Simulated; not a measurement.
# W2Al2SbB, a composed functional: a self-consistent calculation at fixed positions

Program: an electronic-structure code (development build), plane waves with its own PAW datasets. The cell is a crystal's, with a point defect. It was generated, and needn't be a real material.

## Input

Lengths are in Å, energies in eV and positions fractional. Keys for the starting density, mixing and convergence are left out.

```yaml
crystal:
  lattice:
    - [3.480228, -0.00736, -0.006286]
    - [1.756099, -7.509119, 0.006557]
    - [0.00609, 0.004328, -3.351665]
  atoms:
    - { symbol: W, position: [0.903916, 0.176883, 0.758467] }
    - { symbol: W, position: [0.095928, 0.821058, 0.256431] }
    - { symbol: Al, position: [0.294117, 0.406366, 0.252465] }
    - { symbol: Al, position: [0.687, 0.605235, 0.743833] }
    - { symbol: Sb, position: [0.436713, 0.083156, 0.263143] }
    - { symbol: B, position: [0.529611, 0.928437, 0.748164] }
kpoints:
  mp_grid: { grid: [3, 1, 3], shift: [0, 0, 0] }
magnetization:
  spin_polarized: false
scf:
  occupations: { method: fermi_dirac }
hamiltonian:
  pseudopotentials: { kind: paw }
  xc:
    exchange: pbe
    correlation: pbe
    exx: { coeff: 0.488, omega: 0.161 }
basis:
  ecutwfc: 420
```

## Result

The hybrid ran on the mesh above. Its free energy and density were then corrected to a 5×3×5 mesh, by adding the change that a PBE run showed between the two meshes.

- Free energy: -28491.6056 eV per cell, -4748.6009 eV per atom (its zero depends on the PAW datasets)
- Valence electrons: 52
- k-points at the start of the run: 5
- Spin: not polarised

Electrons near each atom are the smooth valence density's integral over a sphere (radii in Å: W 1.40, Al 1.40, Sb 1.40, B 1.15). The spheres may overlap, only waves up to 11 Å⁻¹ are summed, and the values aren't ionic charges.

| Atom | Electrons |
|---|---|
| W 1 | 12.95 |
| W 2 | 12.47 |
| Al 3 | 2.22 |
| Al 4 | 2.08 |
| Sb 5 | 14.47 |
| B 6 | 3.23 |

Long-wave Fourier components of the smooth valence density, as its integral over the cell times exp(-iG·r), in electrons:

| h k l | d, Å | Re | Im |
|---|---|---|---|
| 0 1 0 | 7.505 | 21.2 | -5.40 |
| 0 2 0 | 3.753 | -4.31 | -7.82 |
| 1 1 0 | 3.393 | 2.91 | 0.83 |
| 1 0 0 | 3.387 | 2.67 | -3.49 |
| 0 0 1 | 3.352 | -0.77 | -7.91 |
| 0 1 -1 | 3.063 | -8.39 | 6.05 |
| 0 1 1 | 3.057 | 7.20 | -6.63 |
| 1 2 0 | 2.863 | -8.04 | 4.22 |
| 1 -1 0 | 2.851 | -7.64 | -5.88 |
| 0 2 -1 | 2.503 | -2.33 | 3.18 |
| 0 3 0 | 2.502 | -10.8 | -6.77 |
| 0 2 1 | 2.497 | 1.59 | -2.96 |
| 1 1 1 | 2.388 | 7.07 | 6.00 |
| 1 0 1 | 2.387 | -8.41 | 6.27 |

This state isn't known to be the ground state.
